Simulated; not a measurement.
# YCsS2, r2SCAN50: a self-consistent calculation at fixed positions

Program: an electronic-structure code (development build), plane waves with its own PAW datasets. The cell is a known structure type with other elements put in, at an estimated volume. It was generated, and needn't be a real material.

## Input

Lengths are in Å, energies in eV and positions fractional. Keys for the starting density, mixing and convergence are left out.

```yaml
crystal:
  lattice:
    - [4.049543, 0.0, 0.0]
    - [-2.024771, 3.507014, 0.0]
    - [-2.024771, 1.169005, 7.618575]
  atoms:
    - { symbol: "Y", position: [0.5, 0.5, 0.5] }
    - { symbol: Cs, position: [0.0, 0.0, 0.0] }
    - { symbol: S, position: [0.2309, 0.7691, 0.6927] }
    - { symbol: S, position: [0.7691, 0.2309, 0.3073] }
kpoints:
  mp_grid: { grid: [3, 3, 2], shift: [0, 0, 0] }
magnetization:
  spin_polarized: false
scf:
  occupations: { method: fermi_dirac }
hamiltonian:
  pseudopotentials: { kind: paw }
  xc: r2scan50
basis:
  ecutwfc: 500
```

## Result

The hybrid ran on the mesh above. Its free energy and density were then corrected to a 5×5×3 mesh, by adding the change that an r2SCAN run showed between the two meshes.

- Free energy: -11365.1467 eV per cell, -2841.2867 eV per atom (its zero depends on the PAW datasets)
- Valence electrons: 32
- k-points at the start of the run: 8
- Spin: not polarised

Electrons near each atom are the smooth valence density's integral over a sphere (radii in Å: Y 1.40, Cs 1.40, S 1.32). The spheres may overlap, only waves up to 11 Å⁻¹ are summed, and the values aren't ionic charges.

| Atom | Electrons |
|---|---|
| Y 1 | 8.71 |
| Cs 2 | 6.73 |
| S 3 | 5.46 |
| S 4 | 5.46 |

Long-wave Fourier components of the smooth valence density, as the integral over the cell of the density times exp(-iG·r), in electrons:

| h k l | d, Å | Re | Im |
|---|---|---|---|
| 0 0 1 | 7.619 | -5.89 | 0.00 |
| 0 0 2 | 3.809 | 5.21 | 0.00 |
| 1 0 0 | 3.466 | -1.25 | 0.00 |
| 0 1 0 | 3.466 | -1.25 | 0.00 |
| 1 -1 -1 | 3.466 | -1.25 | 0.00 |
| 1 0 -1 | 3.353 | 3.17 | 0.00 |
| 0 1 1 | 3.353 | 3.17 | 0.00 |
| 1 -1 0 | 3.353 | 3.17 | 0.00 |
| 1 0 1 | 2.989 | 12.9 | 0.00 |
| 1 -1 -2 | 2.989 | 12.9 | 0.00 |
| 0 1 -1 | 2.989 | 12.9 | 0.00 |
| 0 1 2 | 2.783 | 0.42 | 0.00 |
| 1 0 -2 | 2.783 | 0.42 | 0.00 |
| 1 -1 1 | 2.783 | 0.42 | 0.00 |

This state isn't known to be the ground state.
